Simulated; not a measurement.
# K2TeBr6, a composed functional: a self-consistent calculation at fixed positions

Program: an electronic-structure code (development build), plane waves with its own PAW datasets. The cell is a slab in vacuum. It was generated, and needn't be a real material.

## Input

Lengths are in Å, energies in eV and positions fractional. Keys for the starting density, mixing and convergence are left out.

```yaml
crystal:
  lattice:
    - [7.574488, 0.0, 0.0]
    - [-3.833307, 6.480573, 0.0]
    - [0.0, 0.0, 20.29161618]
  atoms:
    - { symbol: K, position: [0.498695, 0.503828, 0.57769007] }
    - { symbol: K, position: [0.167492, 0.832344, 0.41889221] }
    - { symbol: Te, position: [0.831, 0.17944, 0.49689883] }
    - { symbol: Br, position: [0.985127, 0.006779, 0.58090424] }
    - { symbol: Br, position: [0.164203, 0.324816, 0.42847335] }
    - { symbol: Br, position: [0.677666, 0.345041, 0.42900318] }
    - { symbol: Br, position: [0.491485, 0.984103, 0.58110779] }
    - { symbol: Br, position: [0.993947, 0.489825, 0.57092497] }
    - { symbol: Br, position: [0.654575, 0.81578, 0.43086583] }
kpoints:
  mp_grid: { grid: [3, 3, 1], shift: [0.5, 0.0, 0.0] }
magnetization:
  spin_polarized: false
scf:
  occupations: { method: fermi_dirac }
  lower_state_search: "off"
hamiltonian:
  pseudopotentials: { kind: paw }
  xc: { exchange: { b88: 0.46, pbe: 0.54 }, correlation: vwn5 }
efield:
  axis: 3
  dipole_correction: true
basis:
  ecutwfc: 420
```

## Result

- Free energy: -27151.5796 eV per cell, -3016.8422 eV per atom (its zero depends on the PAW datasets)
- Energy extrapolated to zero smearing: -27151.5796 eV per cell
- Valence electrons: 76
- k-points at the start of the run: 5
- Spin: not polarised

Electrons near each atom are the smooth valence density's integral over a sphere (radii in Å: K 1.40, Te 1.40, Br 1.40). The spheres may overlap, only waves up to 11 Å⁻¹ are summed, and the values aren't ionic charges.

| Atom | Electrons |
|---|---|
| K 1 | 7.77 |
| K 2 | 7.77 |
| Te 3 | 14.00 |
| Br 4 | 6.08 |
| Br 5 | 6.12 |
| Br 6 | 6.15 |
| Br 7 | 6.06 |
| Br 8 | 6.14 |
| Br 9 | 6.11 |

Long-wave Fourier components of the smooth valence density, as the integral over the cell of the density times exp(-iG·r), in electrons:

| h k l | d, Å | Re | Im |
|---|---|---|---|
| 0 0 1 | 20.292 | -68.1 | 0.39 |
| 0 0 2 | 10.146 | 47.3 | -0.30 |
| 0 0 3 | 6.764 | -21.2 | -0.44 |
| 1 -1 0 | 6.560 | -6.85 | 11.2 |
| 1 0 0 | 6.519 | 5.86 | 11.1 |
| 0 1 0 | 6.481 | 4.56 | -10.4 |
| 1 -1 1 | 6.242 | 5.37 | -9.68 |
| 1 -1 -1 | 6.242 | 8.32 | -12.6 |
| 1 0 1 | 6.207 | -6.77 | -12.8 |
| 1 0 -1 | 6.207 | -4.92 | -9.46 |
| 0 1 1 | 6.173 | -3.55 | 10.0 |
| 0 1 -1 | 6.173 | -5.04 | 11.1 |
| 1 -1 2 | 5.509 | -4.45 | 8.38 |
| 1 -1 -2 | 5.509 | -9.25 | 13.5 |

This state isn't known to be the ground state.
